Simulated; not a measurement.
# RbAg, r2SCAN: a self-consistent calculation at fixed positions

Program: an electronic-structure code (development build), plane waves with its own PAW datasets. The system is an isolated atom, molecule or cluster in a periodic box.

## Input

Lengths are in Å, energies in eV and positions fractional. Keys for the starting density, mixing and convergence are left out.

```yaml
crystal:
  lattice:
    - [12.331701, 0.0, 0.0]
    - [0.0, 10.83147, 0.0]
    - [0.0, 0.0, 11.076069]
  atoms:
    - { symbol: Rb, position: [0.328564, 0.474509, 0.688609] }
    - { symbol: Ag, position: [0.034313, 0.371607, 0.508689] }
kpoints:
  mp_grid: { grid: [1, 1, 1], shift: [0.0, 0.0, 0.0] }
magnetization:
  spin_polarized: false
scf:
  occupations: { method: methfessel_paxton, width: 0.1026 }
  lower_state_search: "off"
hamiltonian:
  pseudopotentials: { kind: paw }
  xc: r2scan
basis:
  ecutwfc: 500
```

## Result

- Free energy: -10879.4314 eV per cell, -5439.7157 eV per atom (its zero depends on the PAW datasets)
- Energy extrapolated to zero smearing: -10879.4314 eV per cell
- Valence electrons: 28
- k-points at the start of the run: 1
- Spin: not polarised

Electrons near each atom are the smooth valence density's integral over a sphere (radii in Å: Rb 1.40, Ag 1.40). The spheres may overlap, only waves up to 11 Å⁻¹ are summed, and the values aren't ionic charges.

| Atom | Electrons |
|---|---|
| Rb 1 | 7.42 |
| Ag 2 | 17.89 |

Long-wave Fourier components of the smooth valence density, as its integral over the cell times exp(-iG·r), in electrons:

| h k l | d, Å | Re | Im |
|---|---|---|---|
| 1 0 0 | 12.332 | 14.8 | -11.2 |
| 0 0 1 | 11.076 | -21.8 | 8.37 |
| 0 1 0 | 10.832 | -20.8 | -14.8 |
| 1 0 1 | 8.240 | -10.1 | 4.33 |
| 1 0 -1 | 8.240 | -22.8 | 8.75 |
| 1 1 0 | 8.138 | -12.8 | -2.94 |
| 1 -1 0 | 8.138 | -4.90 | 21.5 |
| 0 1 1 | 7.744 | 17.1 | 5.97 |
| 0 1 -1 | 7.744 | 13.4 | 21.0 |
| 1 1 1 | 6.558 | 8.12 | 8.36 |
| 1 1 -1 | 6.558 | 19.4 | 5.83 |
| 1 -1 1 | 6.558 | 1.36 | -13.6 |
| 1 -1 -1 | 6.558 | 13.5 | -20.6 |
| 2 0 0 | 6.166 | 11.8 | -1.64 |

This state isn't known to be the ground state.
